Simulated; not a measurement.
# GeMn3, PBE: a self-consistent calculation at fixed positions

Program: an electronic-structure code (development build), plane waves with its own PAW datasets. The cell is a known structure type with other elements put in, at an estimated volume. It was generated, and needn't be a real material.

## Input

Lengths are in Å, energies in eV and positions fractional. Keys for the starting density, mixing and convergence are left out.

```yaml
crystal:
  lattice:
    - [3.921951, 0.0, 0.0]
    - [0.0, 3.921951, 0.0]
    - [0.0, 0.0, 3.921951]
  atoms:
    - { symbol: Ge, position: [0.0, 0.0, 0.0] }
    - { symbol: Mn, position: [0.0, 0.5, 0.5] }
    - { symbol: Mn, position: [0.5, 0.0, 0.5] }
    - { symbol: Mn, position: [0.5, 0.5, 0.0] }
kpoints:
  mp_grid: { grid: [5, 5, 5], shift: [0.0, 0.0, 0.0] }
magnetization:
  spin_polarized: false
scf:
  occupations: { method: fermi_dirac, width: 0.0594 }
  lower_state_search: "off"
hamiltonian:
  pseudopotentials: { kind: paw }
  xc: pbe
basis:
  ecutwfc: 420
```

## Result

- Free energy: -15988.9578 eV per cell, -3997.2395 eV per atom (its zero depends on the PAW datasets)
- Energy extrapolated to zero smearing: -15988.8759 eV per cell
- Valence electrons: 59
- k-points at the start of the run: 10
- Spin: not polarised

Electrons near each atom are the smooth valence density's integral over a sphere (radii in Å: Ge 1.40, Mn 1.40). The spheres may overlap, only waves up to 11 Å⁻¹ are summed, and the values aren't ionic charges.

| Atom | Electrons |
|---|---|
| Ge 1 | 12.96 |
| Mn 2 | 14.33 |
| Mn 3 | 14.33 |
| Mn 4 | 14.33 |

Long-wave Fourier components of the smooth valence density, as the integral over the cell of the density times exp(-iG·r), in electrons:

| h k l | d, Å | Re | Im |
|---|---|---|---|
| 0 0 1 | 3.922 | -0.97 | 0.00 |
| 0 1 0 | 3.922 | -0.97 | 0.00 |
| 1 0 0 | 3.922 | -0.97 | 0.00 |
| 0 1 1 | 2.773 | -0.63 | 0.00 |
| 0 1 -1 | 2.773 | -0.63 | 0.00 |
| 1 0 1 | 2.773 | -0.63 | 0.00 |
| 1 0 -1 | 2.773 | -0.63 | 0.00 |
| 1 1 0 | 2.773 | -0.63 | 0.00 |
| 1 -1 0 | 2.773 | -0.63 | 0.00 |
| 1 1 1 | 2.264 | 33.1 | 0.00 |
| 1 1 -1 | 2.264 | 33.1 | 0.00 |
| 1 -1 1 | 2.264 | 33.1 | 0.00 |
| 1 -1 -1 | 2.264 | 33.1 | 0.00 |
| 0 0 2 | 1.961 | 29.1 | 0.00 |

This state isn't known to be the ground state. Spin polarisation was switched off, and a magnetic state may lie much lower.
